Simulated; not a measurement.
# Al, PBE: a self-consistent calculation at fixed positions

Program: an electronic-structure code (development build), plane waves with its own PAW datasets. The system is an isolated atom, molecule or cluster in a periodic box.

## Input

Lengths are in Å, energies in eV and positions fractional. Keys for the starting density, mixing and convergence are left out.

```yaml
crystal:
  lattice:
    - [8.803576, 0.0, 0.0]
    - [0.0, 5.8429, 0.0]
    - [0.0, 0.0, 5.930279]
  atoms:
    - { symbol: Al, position: [0.770016, 0.732631, 0.616263] }
kpoints:
  mp_grid: { grid: [1, 1, 1], shift: [0.0, 0.0, 0.0] }
magnetization:
  spin_polarized: false
scf:
  occupations: { method: fermi_dirac }
  lower_state_search: "off"
hamiltonian:
  pseudopotentials: { kind: paw }
  xc: pbe
basis:
  ecutwfc: 420
```

## Result

- Free energy: -534.1383 eV per cell, -534.1383 eV per atom (its zero depends on the PAW datasets)
- Energy extrapolated to zero smearing: -534.0485 eV per cell
- Valence electrons: 3
- k-points at the start of the run: 1
- Spin: not polarised

Electrons near each atom are the smooth valence density's integral over a sphere (radii in Å: Al 1.40). The spheres may overlap, only waves up to 11 Å⁻¹ are summed, and the values aren't ionic charges.

| Atom | Electrons |
|---|---|
| Al 1 | 1.50 |

Long-wave Fourier components of the smooth valence density, as its integral over the cell times exp(-iG·r), in electrons:

| h k l | d, Å | Re | Im |
|---|---|---|---|
| 1 0 0 | 8.804 | 0.28 | 2.21 |
| 0 0 1 | 5.930 | -1.43 | 1.28 |
| 0 1 0 | 5.843 | -0.21 | 1.88 |
| 1 0 1 | 4.918 | -1.11 | -0.96 |
| 1 0 -1 | 4.918 | 0.83 | -1.21 |
| 1 1 0 | 4.868 | -1.45 | 0.02 |
| 1 -1 0 | 4.868 | 1.41 | -0.34 |
| 2 0 0 | 4.402 | -0.87 | 0.22 |
| 0 1 1 | 4.162 | -0.73 | -1.02 |
| 0 1 -1 | 4.162 | 0.93 | -0.83 |
| 1 1 1 | 3.763 | 0.71 | -0.66 |
| 1 1 -1 | 3.763 | 0.73 | 0.63 |
| 1 -1 1 | 3.763 | -0.55 | 0.80 |
| 1 -1 -1 | 3.763 | -0.85 | -0.46 |

This state isn't known to be the ground state.
